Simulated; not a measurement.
# SrPt3Al2, r2SCAN: a self-consistent calculation at fixed positions

Program: an electronic-structure code (development build), plane waves with its own PAW datasets. The cell is strained, with displaced atoms. It was generated, and needn't be a real material.

## Input

Lengths are in Å, energies in eV and positions fractional. Keys for the starting density, mixing and convergence are left out.

```yaml
crystal:
  lattice:
    - [5.697729, -0.00173, 0.001115]
    - [-2.850363, 4.949377, 0.004289]
    - [0.000767, 0.003848, 3.922512]
  atoms:
    - { symbol: Sr, position: [0.97239, 0.948376, 0.042371] }
    - { symbol: Pt, position: [0.499881, 0.984054, 0.498829] }
    - { symbol: Pt, position: [0.495796, 0.508778, 0.525786] }
    - { symbol: Pt, position: [0.023113, 0.510703, 0.590092] }
    - { symbol: Al, position: [0.650076, 0.256051, 0.081567] }
    - { symbol: Al, position: [0.330597, 0.616905, 0.978687] }
kpoints:
  mp_grid: { grid: [4, 4, 5], shift: [0.5, 0.0, 0.0] }
magnetization:
  spin_polarized: false
scf:
  occupations: { method: methfessel_paxton, width: 0.0185 }
  lower_state_search: "off"
hamiltonian:
  pseudopotentials: { kind: paw }
  xc: r2scan
basis:
  ecutwfc: 500
```

## Result

- Free energy: -42250.7897 eV per cell, -7041.7983 eV per atom (its zero depends on the PAW datasets)
- Energy extrapolated to zero smearing: -42250.7898 eV per cell
- Valence electrons: 70
- k-points at the start of the run: 40
- Spin: not polarised

Electrons near each atom are the smooth valence density's integral over a sphere (radii in Å: Sr 1.40, Pt 1.40, Al 1.40). The spheres may overlap, only waves up to 11 Å⁻¹ are summed, and the values aren't ionic charges.

| Atom | Electrons |
|---|---|
| Sr 1 | 8.07 |
| Pt 2 | 17.28 |
| Pt 3 | 17.21 |
| Pt 4 | 17.21 |
| Al 5 | 2.73 |
| Al 6 | 3.05 |

Long-wave Fourier components of the smooth valence density, as its integral over the cell times exp(-iG·r), in electrons:

| h k l | d, Å | Re | Im |
|---|---|---|---|
| 0 1 0 | 4.949 | -9.41 | 5.05 |
| 1 -1 0 | 4.939 | -9.41 | 3.36 |
| 1 0 0 | 4.937 | -9.75 | -1.42 |
| 0 0 1 | 3.922 | -29.7 | 7.21 |
| 0 1 1 | 3.077 | 12.7 | -10.2 |
| 1 0 1 | 3.073 | 18.2 | 5.54 |
| 1 -1 -1 | 3.073 | 14.6 | 1.91 |
| 0 1 -1 | 3.071 | 13.6 | 8.27 |
| 1 -1 1 | 3.071 | 12.4 | -8.29 |
| 1 0 -1 | 3.069 | 15.3 | -0.86 |
| 1 -2 0 | 2.856 | -5.81 | -2.10 |
| 1 1 0 | 2.854 | -5.74 | 3.38 |
| 2 -1 0 | 2.849 | -5.17 | 0.03 |
| 0 2 0 | 2.474 | 28.8 | 1.44 |

This state isn't known to be the ground state.
